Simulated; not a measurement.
# Co2CrGa, PBE: a self-consistent calculation at fixed positions

Program: an electronic-structure code (development build), plane waves with its own PAW datasets. The cell is strained, with displaced atoms. It was generated, and needn't be a real material.

## Input

Lengths are in Å, energies in eV and positions fractional. Keys for the starting density, mixing and convergence are left out.

```yaml
crystal:
  lattice:
    - [0.017101, 2.90004, 2.897058]
    - [2.913014, -0.004879, 2.919038]
    - [2.916633, 2.925639, -0.008497]
  atoms:
    - { symbol: Co, position: [0.232045, 0.246193, 0.294499] }
    - { symbol: Co, position: [0.738656, 0.717833, 0.760614] }
    - { symbol: Cr, position: [0.994139, 0.98614, 0.017291] }
    - { symbol: Ga, position: [0.497921, 0.488935, 0.530389] }
kpoints:
  mp_grid: { grid: [5, 5, 5], shift: [0.5, 0.0, 0.5] }
magnetization:
  spin_polarized: false
scf:
  occupations: { method: fermi_dirac }
  lower_state_search: "off"
hamiltonian:
  pseudopotentials: { kind: paw }
  xc: pbe
basis:
  ecutwfc: 420
```

## Result

- Free energy: -17412.8829 eV per cell, -4353.2207 eV per atom (its zero depends on the PAW datasets)
- Energy extrapolated to zero smearing: -17412.7344 eV per cell
- Valence electrons: 61
- k-points at the start of the run: 63
- Spin: not polarised

Electrons near each atom are the smooth valence density's integral over a sphere (radii in Å: Co 1.39, Cr 1.40, Ga 1.40). The spheres may overlap, only waves up to 11 Å⁻¹ are summed, and the values aren't ionic charges.

| Atom | Electrons |
|---|---|
| Co 1 | 16.90 |
| Co 2 | 16.90 |
| Cr 3 | 13.53 |
| Ga 4 | 12.46 |

Long-wave Fourier components of the smooth valence density, as the integral over the cell of the density times exp(-iG·r), in electrons:

| h k l | d, Å | Re | Im |
|---|---|---|---|
| 0 0 1 | 3.376 | -2.28 | 1.24 |
| 0 1 0 | 3.370 | -1.98 | -0.06 |
| 1 1 1 | 3.363 | 5.13 | 1.35 |
| 1 0 0 | 3.337 | 0.95 | 0.29 |
| 1 0 1 | 2.915 | -6.74 | -0.24 |
| 1 1 0 | 2.912 | -6.26 | -3.20 |
| 0 1 1 | 2.906 | -6.28 | 0.18 |
| 0 1 -1 | 2.071 | 32.4 | 8.70 |
| 1 1 2 | 2.066 | 32.2 | -5.37 |
| 1 2 1 | 2.062 | 32.5 | 3.15 |
| 1 0 -1 | 2.052 | 32.2 | 7.48 |
| 1 -1 0 | 2.051 | 33.1 | -1.14 |
| 2 1 1 | 2.050 | 32.8 | 2.06 |
| 1 0 2 | 1.765 | 2.86 | 0.43 |

This state isn't known to be the ground state. Spin polarisation was switched off, and a magnetic state may lie much lower.
